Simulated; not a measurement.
# Cd2Pd2F8, a composed functional: a self-consistent calculation at fixed positions

Program: an electronic-structure code (development build), plane waves with its own PAW datasets. The cell is a known structure type with other elements put in, then strained and with its atoms displaced. It was generated, and needn't be a real material.

## Input

Lengths are in Å, energies in eV and positions fractional. Keys for the starting density, mixing and convergence are left out.

```yaml
crystal:
  lattice:
    - [0.031116, 5.145438, -0.036424]
    - [5.272535, 0.031116, 0.06724]
    - [2.586706, 2.623553, -5.101242]
  atoms:
    - { symbol: Cd, position: [0.244674, 0.24592, 0.499645] }
    - { symbol: Cd, position: [0.756959, 0.759952, 0.494374] }
    - { symbol: Pd, position: [0.504086, 0.997184, 0.000824] }
    - { symbol: Pd, position: [0.004303, 0.506845, 0.996387] }
    - { symbol: F, position: [0.798443, 0.300171, 0.752792] }
    - { symbol: F, position: [0.309531, 0.447465, 0.744606] }
    - { symbol: F, position: [0.452486, 0.940833, 0.740802] }
    - { symbol: F, position: [0.933712, 0.807066, 0.747511] }
    - { symbol: F, position: [0.683337, 0.549886, 0.262457] }
    - { symbol: F, position: [0.193826, 0.691049, 0.253289] }
    - { symbol: F, position: [0.05482, 0.190847, 0.255085] }
    - { symbol: F, position: [0.565821, 0.062489, 0.245424] }
kpoints:
  mp_grid: { grid: [4, 4, 4], shift: [0.0, 0.5, 0.5] }
magnetization:
  spin_polarized: false
scf:
  occupations: { method: fermi_dirac }
  lower_state_search: "off"
hamiltonian:
  pseudopotentials: { kind: paw }
  xc: { exchange: { rpw86: 0.57, b88: 0.43 }, correlation: pbesol }
basis:
  ecutwfc: 420
```

## Result

- Free energy: -37137.4054 eV per cell, -3094.7838 eV per atom (its zero depends on the PAW datasets)
- Energy extrapolated to zero smearing: -37137.4051 eV per cell
- Valence electrons: 132
- k-points at the start of the run: 32
- Spin: not polarised

Electrons near each atom are the smooth valence density's integral over a sphere (radii in Å: Cd 1.40, Pd 1.40, F 0.96). The spheres may overlap, only waves up to 11 Å⁻¹ are summed, and the values aren't ionic charges.

| Atom | Electrons |
|---|---|
| Cd 1 | 18.62 |
| Cd 2 | 18.67 |
| Pd 3 | 18.29 |
| Pd 4 | 18.17 |
| F 5 | 6.81 |
| F 6 | 6.80 |
| F 7 | 6.78 |
| F 8 | 6.78 |
| F 9 | 6.78 |
| F 10 | 6.79 |
| F 11 | 6.77 |
| F 12 | 6.79 |

Long-wave Fourier components of the smooth valence density, as its integral over the cell times exp(-iG·r), in electrons:

| h k l | d, Å | Re | Im |
|---|---|---|---|
| 0 0 1 | 5.115 | -4.82 | -0.36 |
| 0 1 0 | 4.735 | 1.47 | 0.56 |
| 0 1 1 | 4.638 | -1.12 | 0.38 |
| 1 0 1 | 4.623 | -1.16 | 0.10 |
| 1 0 0 | 4.570 | 0.36 | 1.07 |
| 1 1 1 | 3.704 | -4.65 | 0.18 |
| 1 -1 0 | 3.659 | -4.16 | 1.69 |
| 1 -1 1 | 3.016 | -50.9 | -0.54 |
| 1 1 0 | 3.011 | -48.9 | 2.53 |
| 1 1 2 | 2.989 | -49.5 | 0.17 |
| 1 -1 -1 | 2.938 | -49.4 | 0.58 |
| 0 1 -1 | 2.897 | -0.70 | 0.45 |
| 1 0 2 | 2.861 | -0.10 | 0.70 |
| 0 1 2 | 2.830 | 0.42 | -1.03 |

This state isn't known to be the ground state.
